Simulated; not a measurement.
# Ti4O12Sr4, PBE +U: a self-consistent calculation at fixed positions

Program: an electronic-structure code (development build), plane waves with its own PAW datasets. The cell is a crystal's, with a point defect. It was generated, and needn't be a real material.

## Input

Lengths are in Å, energies in eV and positions fractional. Keys for the starting density, mixing and convergence are left out.

```yaml
crystal:
  lattice:
    - [3.91107647, 3.91107647, 0.0]
    - [-3.91107647, 3.91107647, 0.0]
    - [0.0, 0.0, 7.82215295]
  atoms:
    - { symbol: Ti, position: [0.0, 0.0, 0.0], spin: 1.0 }
    - { symbol: Ti, position: [0.0, 0.0, 0.5] }
    - { symbol: Ti, position: [0.5, 0.5, 0.0] }
    - { symbol: Ti, position: [0.5, 0.5, 0.5] }
    - { symbol: O, position: [0.262208662, 0.737791338, 0.0] }
    - { symbol: O, position: [0.25, 0.75, 0.5] }
    - { symbol: O, position: [0.737791338, 0.262208662, 0.0] }
    - { symbol: O, position: [0.75, 0.25, 0.5] }
    - { symbol: O, position: [0.262208662, 0.262208662, 0.0] }
    - { symbol: O, position: [0.25, 0.25, 0.5] }
    - { symbol: O, position: [0.737791338, 0.737791338, 0.0] }
    - { symbol: O, position: [0.75, 0.75, 0.5] }
    - { symbol: O, position: [0.0, 0.0, 0.262208662] }
    - { symbol: O, position: [0.0, 0.0, 0.737791338] }
    - { symbol: O, position: [0.5, 0.5, 0.25] }
    - { symbol: O, position: [0.5, 0.5, 0.75] }
    - { symbol: Sr, position: [0.5, 0.0, 0.25] }
    - { symbol: Sr, position: [0.5, 0.0, 0.75] }
    - { symbol: Sr, position: [0.0, 0.5, 0.25] }
    - { symbol: Sr, position: [0.0, 0.5, 0.75] }
kpoints:
  mp_grid: { grid: [3, 3, 3], shift: [0.5, 0.5, 0.5] }
magnetization:
  spin_polarized: true
scf:
  occupations: { method: fermi_dirac }
hamiltonian:
  pseudopotentials: { kind: paw }
  xc: pbe
  hubbard:
    projectors: all-electron-ortho-atomic
    sites: [{ species: Ti, l: d, u_eff: 3.5 }]
basis:
  ecutwfc: 420
total_charge: -1
```

## Result

- Free energy: -30992.5616 eV per cell, -1549.6281 eV per atom (its zero depends on the PAW datasets)
- Energy extrapolated to zero smearing: -30992.5599 eV per cell
- Valence electrons: 161
- k-points at the start of the run: 14 (the crystal's symmetry wasn't imposed)
- Spin: collinear
- Total spin moment of the cell: about 1.0 μB

Electrons near each atom are the smooth valence density's integral over a sphere (radii in Å: Ti 1.40, O 0.95, Sr 1.40). The spheres may overlap, only waves up to 11 Å⁻¹ are summed, and the values aren't ionic charges. The spin moments are the program's own, from other spheres that don't overlap.

| Atom | Electrons | Spin moment, μB |
|---|---|---|
| Ti 1 | 11.47 | 0.66 |
| Ti 2 | 12.37 | 0.03 |
| Ti 3 | 12.72 | 0.03 |
| Ti 4 | 12.02 | 0.02 |
| O 5 | 5.79 | -0.01 |
| O 6 | 5.78 | 0.00 |
| O 7 | 5.79 | -0.01 |
| O 8 | 5.78 | 0.00 |
| O 9 | 5.79 | -0.01 |
| O 10 | 5.78 | 0.00 |
| O 11 | 5.79 | -0.01 |
| O 12 | 5.78 | 0.00 |
| O 13 | 5.79 | -0.01 |
| O 14 | 5.79 | -0.01 |
| O 15 | 5.78 | 0.00 |
| O 16 | 5.78 | 0.00 |
| Sr 17 | 8.08 | 0.00 |
| Sr 18 | 8.08 | 0.00 |
| Sr 19 | 8.09 | 0.00 |
| Sr 20 | 8.09 | 0.00 |

Long-wave Fourier components of the smooth valence density, as its integral over the cell times exp(-iG·r), in electrons:

| h k l | d, Å | Re | Im |
|---|---|---|---|
| 0 0 1 | 7.822 | -0.81 | 0.00 |
| 0 1 0 | 5.531 | -1.66 | 0.00 |
| 1 0 0 | 5.531 | -1.69 | 0.00 |
| 0 1 1 | 4.516 | -2.43 | 0.00 |
| 0 1 -1 | 4.516 | -2.43 | 0.00 |
| 1 0 1 | 4.516 | -2.46 | 0.00 |
| 1 0 -1 | 4.516 | -2.46 | 0.00 |
| 0 0 2 | 3.911 | 30.6 | 0.00 |
| 1 1 0 | 3.911 | 30.7 | 0.00 |
| 1 -1 0 | 3.911 | 30.7 | 0.00 |
| 1 1 1 | 3.498 | -0.55 | 0.00 |
| 1 1 -1 | 3.498 | -0.55 | 0.00 |
| 1 -1 1 | 3.498 | -0.55 | 0.00 |
| 1 -1 -1 | 3.498 | -0.55 | 0.00 |

This state isn't known to be the ground state.
